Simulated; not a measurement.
# AuEu3O6, PBE +U: a self-consistent calculation at fixed positions

Program: an electronic-structure code (development build), plane waves with its own PAW datasets. The cell is strained, with displaced atoms. It was generated, and needn't be a real material.

## Input

Lengths are in Å, energies in eV and positions fractional. Keys for the starting density, mixing and convergence are left out.

```yaml
crystal:
  lattice:
    - [3.755451, 0.102372, -0.082969]
    - [0.064887, 5.624783, -0.060741]
    - [-1.765133, -0.249576, 7.007426]
  atoms:
    - { symbol: Au, position: [0.003217, 0.980904, 0.976809] }
    - { symbol: Eu, position: [0.401748, 0.464661, 0.240174], spin: 7.0 }
    - { symbol: Eu, position: [0.636988, 0.514666, 0.751393], spin: 7.0 }
    - { symbol: O, position: [0.139814, 0.306952, 0.887718] }
    - { symbol: O, position: [0.788752, 0.712531, 0.089298] }
    - { symbol: O, position: [0.475828, 0.780359, 0.462005] }
    - { symbol: O, position: [0.528928, 0.257907, 0.512576] }
    - { symbol: O, position: [0.104032, 0.795097, 0.79396] }
    - { symbol: O, position: [0.849914, 0.224628, 0.187775] }
    - { symbol: Eu, position: [0.992161, 0.98114, 0.507766], spin: 7.0 }
kpoints:
  mp_grid: { grid: [5, 3, 3], shift: [0.5, 0.0, 0.0] }
magnetization:
  spin_polarized: true
scf:
  occupations: { method: fermi_dirac }
hamiltonian:
  pseudopotentials: { kind: paw }
  xc: pbe
  hubbard:
    projectors: all-electron-ortho-atomic
    sites:
      - { species: Eu, l: f, u_eff: 4.53 }
      - { species: O, l: p, u_eff: 0.0 }
    v: [{ species: [Eu, O], l: [f, p], v: 0.49, r_cut: 2.592 }]
basis:
  ecutwfc: 420
```

## Result

- Free energy: -42857.2586 eV per cell, -4285.7259 eV per atom (its zero depends on the PAW datasets)
- Energy extrapolated to zero smearing: -42857.2527 eV per cell
- Valence electrons: 106
- k-points at the start of the run: 23
- Spin: collinear
- Total spin moment of the cell: about 18.0 μB

Electrons near each atom are the smooth valence density's integral over a sphere (radii in Å: Au 1.40, Eu 1.40, O 0.95). The spheres may overlap, only waves up to 11 Å⁻¹ are summed, and the values aren't ionic charges. The spin moments are the program's own, from other spheres that don't overlap.

| Atom | Electrons | Spin moment, μB |
|---|---|---|
| Au 1 | 18.41 | -0.01 |
| Eu 2 | 14.74 | 5.86 |
| Eu 3 | 14.82 | 5.86 |
| O 4 | 5.64 | -0.05 |
| O 5 | 5.59 | -0.06 |
| O 6 | 5.73 | -0.07 |
| O 7 | 5.73 | -0.09 |
| O 8 | 5.89 | -0.04 |
| O 9 | 5.63 | -0.06 |
| Eu 10 | 14.81 | 5.87 |

Long-wave Fourier components of the smooth valence density, as its integral over the cell times exp(-iG·r), in electrons:

| h k l | d, Å | Re | Im |
|---|---|---|---|
| 0 0 1 | 6.964 | 4.86 | 3.15 |
| 0 1 0 | 5.617 | 2.54 | 1.70 |
| 0 1 -1 | 4.457 | 5.15 | -1.95 |
| 0 1 1 | 4.291 | -7.52 | 2.54 |
| 1 0 -1 | 3.630 | 20.3 | -6.95 |
| 1 0 0 | 3.621 | 9.22 | 4.49 |
| 0 0 2 | 3.482 | 6.18 | 2.54 |
| 1 1 -1 | 3.117 | -13.4 | -2.13 |
| 1 1 0 | 3.082 | 33.4 | 1.11 |
| 0 1 -2 | 3.012 | 38.3 | 0.50 |
| 1 -1 0 | 3.006 | 36.0 | -4.59 |
| 1 -1 -1 | 2.985 | -7.59 | -0.44 |
| 1 0 -2 | 2.927 | 10.5 | -3.88 |
| 1 0 1 | 2.912 | 12.6 | 7.10 |

This state isn't known to be the ground state.
